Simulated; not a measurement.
# Pd3Cd2HgNd3, PBE: a self-consistent calculation at fixed positions

Program: an electronic-structure code (development build), plane waves with its own PAW datasets. The cell is a crystal's, with a point defect. It was generated, and needn't be a real material.

## Input

Lengths are in Å, energies in eV and positions fractional. Keys for the starting density, mixing and convergence are left out.

```yaml
crystal:
  lattice:
    - [7.477929, -0.013226, 0.013639]
    - [-3.750419, 6.522495, 0.019256]
    - [0.007172, 0.015833, 3.931716]
  atoms:
    - { symbol: Pd, position: [0.330281, 0.651182, 0.006378] }
    - { symbol: Pd, position: [0.656665, 0.32229, 0.982265] }
    - { symbol: Cd, position: [0.245132, 0.992089, 0.014522] }
    - { symbol: Cd, position: [0.756503, 0.757072, 0.017533] }
    - { symbol: Hg, position: [0.993663, 0.254004, 0.013344] }
    - { symbol: Pd, position: [0.001949, 0.999256, 0.505549] }
    - { symbol: Nd, position: [0.571365, 0.983631, 0.500153] }
    - { symbol: Nd, position: [0.410165, 0.408024, 0.52224] }
    - { symbol: Nd, position: [0.991816, 0.578118, 0.478101] }
kpoints:
  mp_grid: { grid: [3, 3, 5], shift: [0.5, 0.0, 0.5] }
magnetization:
  spin_polarized: false
scf:
  occupations: { method: fermi_dirac }
  lower_state_search: "off"
hamiltonian:
  pseudopotentials: { kind: paw }
  xc: pbe
basis:
  ecutwfc: 420
```

## Result

- Free energy: -73234.5877 eV per cell, -8137.1764 eV per atom (its zero depends on the PAW datasets)
- Energy extrapolated to zero smearing: -73233.6820 eV per cell
- Valence electrons: 156
- k-points at the start of the run: 23
- Spin: not polarised

Electrons near each atom are the smooth valence density's integral over a sphere (radii in Å: Pd 1.40, Cd 1.40, Hg 1.40, Nd 1.40). The spheres may overlap, only waves up to 11 Å⁻¹ are summed, and the values aren't ionic charges.

| Atom | Electrons |
|---|---|
| Pd 1 | 17.41 |
| Pd 2 | 17.39 |
| Cd 3 | 18.94 |
| Cd 4 | 18.93 |
| Hg 5 | 18.76 |
| Pd 6 | 17.43 |
| Nd 7 | 11.57 |
| Nd 8 | 11.59 |
| Nd 9 | 11.58 |

Long-wave Fourier components of the smooth valence density, as its integral over the cell times exp(-iG·r), in electrons:

| h k l | d, Å | Re | Im |
|---|---|---|---|
| 0 1 0 | 6.516 | 9.79 | 0.17 |
| 1 -1 0 | 6.496 | 9.50 | 0.06 |
| 1 0 0 | 6.476 | 9.93 | -0.77 |
| 0 0 1 | 3.932 | 34.0 | -2.91 |
| 1 -2 0 | 3.762 | 16.2 | -18.8 |
| 1 1 0 | 3.750 | 14.7 | -11.5 |
| 2 -1 0 | 3.739 | 14.7 | 13.3 |
| 0 1 1 | 3.378 | -2.42 | -1.02 |
| 1 0 1 | 3.372 | -6.34 | -2.85 |
| 1 -1 -1 | 3.365 | -7.05 | -0.37 |
| 1 -1 1 | 3.362 | -5.04 | 0.37 |
| 0 1 -1 | 3.354 | -8.90 | 1.40 |
| 1 0 -1 | 3.350 | -4.94 | 3.65 |
| 0 2 0 | 3.258 | 1.42 | 3.60 |

This state isn't known to be the ground state.
